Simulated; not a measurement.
# Li6In2, a composed functional: a self-consistent calculation at fixed positions

Program: an electronic-structure code (development build), plane waves with its own PAW datasets. The cell is a known structure type with other elements put in, then strained and with its atoms displaced. It was generated, and needn't be a real material.

## Input

Lengths are in Å, energies in eV and positions fractional. Keys for the starting density, mixing and convergence are left out.

```yaml
crystal:
  lattice:
    - [4.80851, -0.080845, -0.103508]
    - [-0.080845, 5.097671, 0.035687]
    - [-0.103508, 0.035687, 5.057534]
  atoms:
    - { symbol: Li, position: [0.249973, 0.018671, 0.496029] }
    - { symbol: Li, position: [0.494818, 0.749661, 0.988214] }
    - { symbol: Li, position: [0.768229, 0.012627, 0.519323] }
    - { symbol: Li, position: [0.497657, 0.230214, 0.988265] }
    - { symbol: Li, position: [0.996808, 0.511196, 0.762336] }
    - { symbol: Li, position: [0.006159, 0.50182, 0.228491] }
    - { symbol: In, position: [0.006252, 0.009876, 0.013988] }
    - { symbol: In, position: [0.507337, 0.50899, 0.497714] }
kpoints:
  mp_grid: { grid: [4, 4, 4], shift: [0.5, 0.0, 0.0] }
magnetization:
  spin_polarized: false
scf:
  occupations: { method: fermi_dirac }
  lower_state_search: "off"
hamiltonian:
  pseudopotentials: { kind: paw }
  xc: { exchange: b88, correlation: lyp }
basis:
  ecutwfc: 420
```

## Result

- Free energy: -12458.5442 eV per cell, -1557.3180 eV per atom (its zero depends on the PAW datasets)
- Energy extrapolated to zero smearing: -12458.4918 eV per cell
- Valence electrons: 44
- k-points at the start of the run: 32
- Spin: not polarised

Electrons near each atom are the smooth valence density's integral over a sphere (radii in Å: Li 1.40, In 1.40). The spheres may overlap, only waves up to 11 Å⁻¹ are summed, and the values aren't ionic charges.

| Atom | Electrons |
|---|---|
| Li 1 | 2.82 |
| Li 2 | 2.84 |
| Li 3 | 2.81 |
| Li 4 | 2.87 |
| Li 5 | 2.84 |
| Li 6 | 2.85 |
| In 7 | 11.66 |
| In 8 | 11.60 |

Long-wave Fourier components of the smooth valence density, as its integral over the cell times exp(-iG·r), in electrons:

| h k l | d, Å | Re | Im |
|---|---|---|---|
| 0 1 0 | 5.095 | 0.26 | -0.32 |
| 0 0 1 | 5.054 | 0.54 | -0.47 |
| 1 0 0 | 4.803 | 0.29 | -0.10 |
| 0 1 1 | 3.612 | 13.1 | -1.04 |
| 0 1 -1 | 3.565 | 13.3 | -0.17 |
| 1 0 -1 | 3.557 | 13.9 | 0.09 |
| 1 -1 0 | 3.553 | 13.3 | 0.18 |
| 1 1 0 | 3.440 | 12.8 | -1.58 |
| 1 0 1 | 3.412 | 12.6 | -1.69 |
| 1 -1 -1 | 2.963 | -0.92 | 0.88 |
| 1 1 -1 | 2.872 | -0.40 | 0.76 |
| 1 -1 1 | 2.853 | -0.97 | -0.66 |
| 1 1 1 | 2.817 | -1.05 | -0.66 |
| 0 2 0 | 2.548 | 15.9 | -2.85 |

This state isn't known to be the ground state.
